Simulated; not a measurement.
# Pd2Sr2Pb2, r2SCAN: a self-consistent calculation at fixed positions

Program: an electronic-structure code (development build), plane waves with its own PAW datasets. The cell is a known structure type with other elements put in, at an estimated volume. It was generated, and needn't be a real material.

## Input

Lengths are in Å, energies in eV and positions fractional. Keys for the starting density, mixing and convergence are left out.

```yaml
crystal:
  lattice:
    - [2.326622, 4.029827, 0.0]
    - [-2.326622, 4.029827, 0.0]
    - [0.0, 0.0, 8.661089]
  atoms:
    - { symbol: Pd, position: [0.0, 0.0, 0.0] }
    - { symbol: Pd, position: [0.0, 0.0, 0.5] }
    - { symbol: Sr, position: [0.3333, 0.3334, 0.25] }
    - { symbol: Sr, position: [0.6666, 0.6667, 0.75] }
    - { symbol: Pb, position: [0.3333, 0.3334, 0.75] }
    - { symbol: Pb, position: [0.6666, 0.6667, 0.25] }
kpoints:
  mp_grid: { grid: [5, 5, 2], shift: [0.0, 0.0, 0.5] }
magnetization:
  spin_polarized: false
scf:
  occupations: { method: fermi_dirac }
  lower_state_search: "off"
hamiltonian:
  pseudopotentials: { kind: paw }
  xc: r2scan
basis:
  ecutwfc: 500
```

## Result

- Free energy: -44919.1518 eV per cell, -7486.5253 eV per atom (its zero depends on the PAW datasets)
- Energy extrapolated to zero smearing: -44919.0555 eV per cell
- Valence electrons: 84
- k-points at the start of the run: 9
- Spin: not polarised

Electrons near each atom are the smooth valence density's integral over a sphere (radii in Å: Pd 1.40, Sr 1.40, Pb 1.40). The spheres may overlap, only waves up to 11 Å⁻¹ are summed, and the values aren't ionic charges.

| Atom | Electrons |
|---|---|
| Pd 1 | 17.06 |
| Pd 2 | 17.06 |
| Sr 3 | 8.33 |
| Sr 4 | 8.33 |
| Pb 5 | 12.25 |
| Pb 6 | 12.25 |

Long-wave Fourier components of the smooth valence density, as its integral over the cell times exp(-iG·r), in electrons:

| h k l | d, Å | Re | Im |
|---|---|---|---|
| 0 0 2 | 4.330 | -4.19 | 0.00 |
| 0 1 0 | 4.030 | 12.4 | 0.00 |
| 1 0 0 | 4.030 | 12.4 | 0.00 |
| 1 1 0 | 4.030 | 12.4 | 0.00 |
| 0 1 1 | 3.654 | 5.76 | 0.00 |
| 0 1 -1 | 3.654 | -5.76 | 0.00 |
| 1 0 1 | 3.654 | 5.76 | 0.00 |
| 1 0 -1 | 3.654 | -5.76 | 0.00 |
| 1 1 1 | 3.654 | -5.76 | 0.00 |
| 1 1 -1 | 3.654 | 5.76 | 0.00 |
| 0 1 2 | 2.950 | 34.9 | 0.00 |
| 0 1 -2 | 2.950 | 34.9 | 0.00 |
| 1 0 2 | 2.950 | 34.9 | 0.00 |
| 1 0 -2 | 2.950 | 34.9 | 0.00 |

This state isn't known to be the ground state.
